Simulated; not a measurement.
# Tl4C4, a composed functional: a self-consistent calculation at fixed positions

Program: an electronic-structure code (development build), plane waves with its own PAW datasets. The cell is a known structure type with other elements put in, then strained and with its atoms displaced. It was generated, and needn't be a real material.

## Input

Lengths are in Å, energies in eV and positions fractional. Keys for the starting density, mixing and convergence are left out.

```yaml
crystal:
  lattice:
    - [-3.418728, 3.427073, 2.983618]
    - [3.419912, -3.416118, 2.972377]
    - [3.421837, 3.419227, -2.971015]
  atoms:
    - { symbol: Tl, position: [0.236273, 0.240969, 0.974707] }
    - { symbol: Tl, position: [0.759825, 0.752257, 0.011281] }
    - { symbol: Tl, position: [0.738676, 0.245357, 0.495371] }
    - { symbol: Tl, position: [0.238155, 0.744916, 0.494429] }
    - { symbol: C, position: [0.6749, 0.175798, 0.851171] }
    - { symbol: C, position: [0.175883, 0.306369, 0.499056] }
    - { symbol: C, position: [0.324137, 0.814227, 0.154753] }
    - { symbol: C, position: [0.816291, 0.671602, 0.483946] }
kpoints:
  mp_grid: { grid: [4, 4, 4], shift: [0.5, 0.5, 0.5] }
magnetization:
  spin_polarized: false
scf:
  occupations: { method: gaussian, width: 0.102 }
  lower_state_search: "off"
hamiltonian:
  pseudopotentials: { kind: paw }
  xc: { exchange: r2scan, correlation: pbesol }
basis:
  ecutwfc: 500
```

## Result

- Free energy: -46881.0916 eV per cell, -5860.1364 eV per atom (its zero depends on the PAW datasets)
- Energy extrapolated to zero smearing: -46881.0663 eV per cell
- Valence electrons: 68
- k-points at the start of the run: 32
- Spin: not polarised

Electrons near each atom are the smooth valence density's integral over a sphere (radii in Å: Tl 1.40, C 1.06). The spheres may overlap, only waves up to 11 Å⁻¹ are summed, and the values aren't ionic charges.

| Atom | Electrons |
|---|---|
| Tl 1 | 11.18 |
| Tl 2 | 11.18 |
| Tl 3 | 11.54 |
| Tl 4 | 11.56 |
| C 5 | 3.33 |
| C 6 | 3.29 |
| C 7 | 3.38 |
| C 8 | 3.36 |

Long-wave Fourier components of the smooth valence density, as its integral over the cell times exp(-iG·r), in electrons:

| h k l | d, Å | Re | Im |
|---|---|---|---|
| 0 0 1 | 4.842 | -2.83 | -0.19 |
| 1 -1 0 | 4.837 | -2.24 | -1.02 |
| 1 0 0 | 4.502 | 1.26 | 0.09 |
| 0 1 0 | 4.493 | 0.71 | -0.06 |
| 1 0 -1 | 4.491 | -0.77 | 0.15 |
| 0 1 -1 | 4.485 | -2.33 | -0.09 |
| 1 -1 1 | 3.423 | 24.5 | 1.82 |
| 1 -1 -1 | 3.421 | 24.8 | -0.32 |
| 1 1 -1 | 2.978 | -18.4 | -0.41 |
| 1 0 1 | 2.727 | -3.26 | 0.04 |
| 2 -1 0 | 2.725 | 7.18 | -0.11 |
| 0 1 1 | 2.725 | 7.70 | 0.38 |
| 2 -1 -1 | 2.723 | -5.68 | 0.31 |
| 1 0 -2 | 2.720 | 4.07 | 0.16 |

This state isn't known to be the ground state.
